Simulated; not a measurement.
# LaBAl2Ru2, PBE: a self-consistent calculation at fixed positions

Program: an electronic-structure code (development build), plane waves with its own PAW datasets. The cell is strained, with displaced atoms. It was generated, and needn't be a real material.

## Input

Lengths are in Å, energies in eV and positions fractional. Keys for the starting density, mixing and convergence are left out.

```yaml
crystal:
  lattice:
    - [4.264716, 0.039068, 0.058328]
    - [0.039068, 4.181885, 0.040189]
    - [0.078426, 0.054036, 5.719998]
  atoms:
    - { symbol: La, position: [0.993484, 0.002216, 0.504228] }
    - { symbol: B, position: [0.991958, 0.008485, 0.994725] }
    - { symbol: Al, position: [0.495803, 0.503837, 0.261952] }
    - { symbol: Al, position: [0.512909, 0.498905, 0.737075] }
    - { symbol: Ru, position: [0.012241, 0.504118, 0.992121] }
    - { symbol: Ru, position: [0.49526, 0.007521, 0.002656] }
kpoints:
  mp_grid: { grid: [4, 4, 3], shift: [0.0, 0.5, 0.5] }
magnetization:
  spin_polarized: false
scf:
  occupations: { method: fermi_dirac }
  lower_state_search: "off"
hamiltonian:
  pseudopotentials: { kind: paw }
  xc: pbe
basis:
  ecutwfc: 420
```

## Result

- Free energy: -19242.0028 eV per cell, -3207.0005 eV per atom (its zero depends on the PAW datasets)
- Energy extrapolated to zero smearing: -19241.9574 eV per cell
- Valence electrons: 52
- k-points at the start of the run: 24
- Spin: not polarised

Electrons near each atom are the smooth valence density's integral over a sphere (radii in Å: La 1.40, B 1.15, Al 1.40, Ru 1.40). The spheres may overlap, only waves up to 11 Å⁻¹ are summed, and the values aren't ionic charges.

| Atom | Electrons |
|---|---|
| La 1 | 8.23 |
| B 2 | 3.10 |
| Al 3 | 2.32 |
| Al 4 | 2.36 |
| Ru 5 | 15.41 |
| Ru 6 | 15.39 |

Long-wave Fourier components of the smooth valence density, as its integral over the cell times exp(-iG·r), in electrons:

| h k l | d, Å | Re | Im |
|---|---|---|---|
| 0 0 1 | 5.718 | 21.7 | 0.75 |
| 1 0 0 | 4.263 | 5.66 | -0.88 |
| 0 1 0 | 4.181 | 5.61 | -0.44 |
| 1 0 1 | 3.463 | -3.30 | -0.38 |
| 0 1 1 | 3.405 | -3.11 | -0.80 |
| 1 0 -1 | 3.374 | -3.06 | -2.17 |
| 0 1 -1 | 3.345 | -3.04 | 0.28 |
| 1 1 0 | 3.012 | -13.0 | 1.24 |
| 1 -1 0 | 2.958 | -12.9 | 0.09 |
| 0 0 2 | 2.859 | 22.3 | 0.49 |
| 1 1 1 | 2.702 | -19.5 | 0.81 |
| 1 -1 1 | 2.633 | -18.9 | -0.42 |
| 1 1 -1 | 2.630 | -18.8 | 1.10 |
| 1 -1 -1 | 2.621 | -18.8 | -0.10 |

This state isn't known to be the ground state.
